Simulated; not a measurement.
# Lu2O8Cr2, PBE: a self-consistent calculation at fixed positions

Program: an electronic-structure code (development build), plane waves with its own PAW datasets. The cell matches entry 7222222 of the Crystallography Open Database, at 1.023 times its volume per atom.

## Input

Lengths are in Å, energies in eV and positions fractional. Keys for the starting density, mixing and convergence are left out.

```yaml
crystal:
  lattice:
    - [-3.535666, 3.535666, 3.118253]
    - [3.535666, -3.535666, 3.118253]
    - [3.535666, 3.535666, -3.118253]
  atoms:
    - { symbol: Lu, position: [0.0, 0.0, 0.0] }
    - { symbol: Lu, position: [0.75, 0.25, 0.5] }
    - { symbol: O, position: [0.511, 0.331, 0.18] }
    - { symbol: O, position: [0.081, 0.401, 0.32] }
    - { symbol: O, position: [0.151, 0.331, 0.82] }
    - { symbol: O, position: [0.081, 0.761, 0.68] }
    - { symbol: O, position: [0.239, 0.919, 0.32] }
    - { symbol: O, position: [0.669, 0.489, 0.82] }
    - { symbol: O, position: [0.599, 0.919, 0.68] }
    - { symbol: O, position: [0.669, 0.849, 0.18] }
    - { symbol: Cr, position: [0.5, 0.5, 0.0] }
    - { symbol: Cr, position: [0.25, 0.75, 0.5] }
kpoints:
  mp_grid: { grid: [4, 4, 4], shift: [0.5, 0.5, 0.5] }
magnetization:
  spin_polarized: false
scf:
  occupations: { method: fermi_dirac }
  lower_state_search: "off"
hamiltonian:
  pseudopotentials: { kind: paw }
  xc: pbe
basis:
  ecutwfc: 420
```

## Result

- Free energy: -40770.4238 eV per cell, -3397.5353 eV per atom (its zero depends on the PAW datasets)
- Energy extrapolated to zero smearing: -40770.2749 eV per cell
- Valence electrons: 126
- k-points at the start of the run: 11
- Spin: not polarised

Electrons near each atom are the smooth valence density's integral over a sphere (radii in Å: Lu 1.40, O 0.95, Cr 1.40). The spheres may overlap, only waves up to 11 Å⁻¹ are summed, and the values aren't ionic charges.

| Atom | Electrons |
|---|---|
| Lu 1 | 22.84 |
| Lu 2 | 22.84 |
| O 3 | 5.77 |
| O 4 | 5.77 |
| O 5 | 5.77 |
| O 6 | 5.77 |
| O 7 | 5.77 |
| O 8 | 5.77 |
| O 9 | 5.77 |
| O 10 | 5.77 |
| Cr 11 | 16.83 |
| Cr 12 | 16.83 |

Long-wave Fourier components of the smooth valence density, as its integral over the cell times exp(-iG·r), in electrons:

| h k l | d, Å | Re | Im |
|---|---|---|---|
| 0 1 0 | 4.677 | 7.25 | -7.25 |
| 0 1 -1 | 4.677 | 7.25 | 7.25 |
| 1 0 0 | 4.677 | 7.25 | 7.25 |
| 1 0 -1 | 4.677 | 7.25 | -7.25 |
| 1 -1 1 | 3.536 | 64.5 | 0.00 |
| 1 -1 -1 | 3.536 | 64.5 | 0.00 |
| 0 1 1 | 2.821 | 0.63 | 0.63 |
| 0 1 -2 | 2.821 | 0.63 | -0.63 |
| 1 0 1 | 2.821 | 0.63 | -0.63 |
| 1 0 -2 | 2.821 | 0.63 | 0.63 |
| 1 -2 0 | 2.821 | 0.63 | -0.63 |
| 1 -2 1 | 2.821 | 0.63 | 0.63 |
| 2 -1 0 | 2.821 | 0.63 | -0.63 |
| 2 -1 -1 | 2.821 | 0.63 | 0.63 |

This state isn't known to be the ground state.
